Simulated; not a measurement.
# CuGa3, PBE: a self-consistent calculation at fixed positions

Program: an electronic-structure code (development build), plane waves with its own PAW datasets. The cell is a known structure type with other elements put in, then strained and with its atoms displaced. It was generated, and needn't be a real material.

## Input

Lengths are in Å, energies in eV and positions fractional. Keys for the starting density, mixing and convergence are left out.

```yaml
crystal:
  lattice:
    - [4.022797, -0.001989, -0.000149]
    - [-0.001989, 4.02392, -0.000407]
    - [-0.000149, -0.000407, 4.020188]
  atoms:
    - { symbol: Cu, position: [0.988524, 0.004112, 0.965081] }
    - { symbol: Ga, position: [0.03163, 0.500749, 0.50082] }
    - { symbol: Ga, position: [0.427375, 0.981503, 0.516078] }
    - { symbol: Ga, position: [0.463966, 0.481779, 0.980979] }
kpoints:
  mp_grid: { grid: [5, 5, 5], shift: [0.5, 0.5, 0.5] }
magnetization:
  spin_polarized: false
scf:
  occupations: { method: fermi_dirac }
  lower_state_search: "off"
hamiltonian:
  pseudopotentials: { kind: paw }
  xc: pbe
basis:
  ecutwfc: 420
```

## Result

- Free energy: -17973.6808 eV per cell, -4493.4202 eV per atom (its zero depends on the PAW datasets)
- Energy extrapolated to zero smearing: -17973.6612 eV per cell
- Valence electrons: 58
- k-points at the start of the run: 63
- Spin: not polarised

Electrons near each atom are the smooth valence density's integral over a sphere (radii in Å: Cu 1.40, Ga 1.40). The spheres may overlap, only waves up to 11 Å⁻¹ are summed, and the values aren't ionic charges.

| Atom | Electrons |
|---|---|
| Cu 1 | 18.35 |
| Ga 2 | 12.03 |
| Ga 3 | 12.03 |
| Ga 4 | 11.94 |

Long-wave Fourier components of the smooth valence density, as its integral over the cell times exp(-iG·r), in electrons:

| h k l | d, Å | Re | Im |
|---|---|---|---|
| 0 1 0 | 4.024 | 5.81 | -0.35 |
| 1 0 0 | 4.023 | 6.91 | -7.80 |
| 0 0 1 | 4.020 | 5.40 | 5.88 |
| 1 -1 0 | 2.846 | 5.96 | 1.13 |
| 0 1 -1 | 2.844 | 5.19 | -5.32 |
| 0 1 1 | 2.844 | 5.38 | 0.48 |
| 1 0 -1 | 2.844 | 4.13 | 3.31 |
| 1 1 0 | 2.844 | 6.48 | 0.60 |
| 1 0 1 | 2.844 | 4.97 | 5.96 |
| 1 -1 1 | 2.323 | 34.6 | 6.02 |
| 1 -1 -1 | 2.323 | 34.8 | 0.23 |
| 1 1 -1 | 2.322 | 33.6 | 2.77 |
| 1 1 1 | 2.321 | 33.5 | 8.64 |
| 0 2 0 | 2.012 | 31.8 | 2.51 |

This state isn't known to be the ground state.
